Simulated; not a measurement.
# Nb2Sr2BiGe, a composed functional: a self-consistent calculation at fixed positions

Program: an electronic-structure code (development build), plane waves with its own PAW datasets. The cell is a crystal's, with a point defect. It was generated, and needn't be a real material.

## Input

Lengths are in Å, energies in eV and positions fractional. Keys for the starting density, mixing and convergence are left out.

```yaml
crystal:
  lattice:
    - [4.392295, 0.015851, 0.064123]
    - [0.015851, 4.494082, 0.010219]
    - [0.109592, 0.017465, 7.696994]
  atoms:
    - { symbol: Nb, position: [0.010598, 0.006806, 0.987425] }
    - { symbol: Nb, position: [0.515287, 0.517868, 0.001989] }
    - { symbol: Sr, position: [0.518017, 0.01384, 0.675124] }
    - { symbol: Sr, position: [0.996572, 0.505736, 0.343018] }
    - { symbol: Bi, position: [0.535826, 0.979143, 0.197506] }
    - { symbol: Ge, position: [0.994116, 0.521803, 0.793733] }
kpoints:
  mp_grid: { grid: [4, 4, 3], shift: [0.0, 0.0, 0.0] }
magnetization:
  spin_polarized: false
scf:
  occupations: { method: fermi_dirac, width: 0.1198 }
  lower_state_search: "off"
hamiltonian:
  pseudopotentials: { kind: paw }
  xc: { exchange: rpbe, correlation: lda }
basis:
  ecutwfc: 420
```

## Result

- Free energy: -33243.3174 eV per cell, -5540.5529 eV per atom (its zero depends on the PAW datasets)
- Energy extrapolated to zero smearing: -33243.2274 eV per cell
- Valence electrons: 75
- k-points at the start of the run: 26
- Spin: not polarised

Electrons near each atom are the smooth valence density's integral over a sphere (radii in Å: Nb 1.40, Sr 1.40, Bi 1.40, Ge 1.40). The spheres may overlap, only waves up to 11 Å⁻¹ are summed, and the values aren't ionic charges.

| Atom | Electrons |
|---|---|
| Nb 1 | 11.49 |
| Nb 2 | 11.51 |
| Sr 3 | 8.14 |
| Sr 4 | 8.13 |
| Bi 5 | 13.38 |
| Ge 6 | 13.22 |

Long-wave Fourier components of the smooth valence density, as its integral over the cell times exp(-iG·r), in electrons:

| h k l | d, Å | Re | Im |
|---|---|---|---|
| 0 0 1 | 7.694 | 22.7 | 1.23 |
| 0 1 0 | 4.494 | -0.64 | 3.41 |
| 1 0 0 | 4.391 | 1.07 | 4.04 |
| 0 1 1 | 3.888 | 1.32 | -7.36 |
| 0 1 -1 | 3.873 | 0.38 | 10.5 |
| 1 0 1 | 3.862 | 0.53 | 11.2 |
| 0 0 2 | 3.847 | -6.29 | 1.43 |
| 1 0 -1 | 3.767 | -1.99 | -9.64 |
| 1 1 0 | 3.152 | -14.0 | 0.57 |
| 1 -1 0 | 3.130 | -13.2 | 0.98 |
| 1 1 1 | 2.941 | 11.8 | -3.72 |
| 1 0 2 | 2.936 | -0.14 | 16.7 |
| 0 1 2 | 2.929 | 0.67 | -17.3 |
| 1 -1 1 | 2.917 | 16.8 | -1.63 |

This state isn't known to be the ground state.
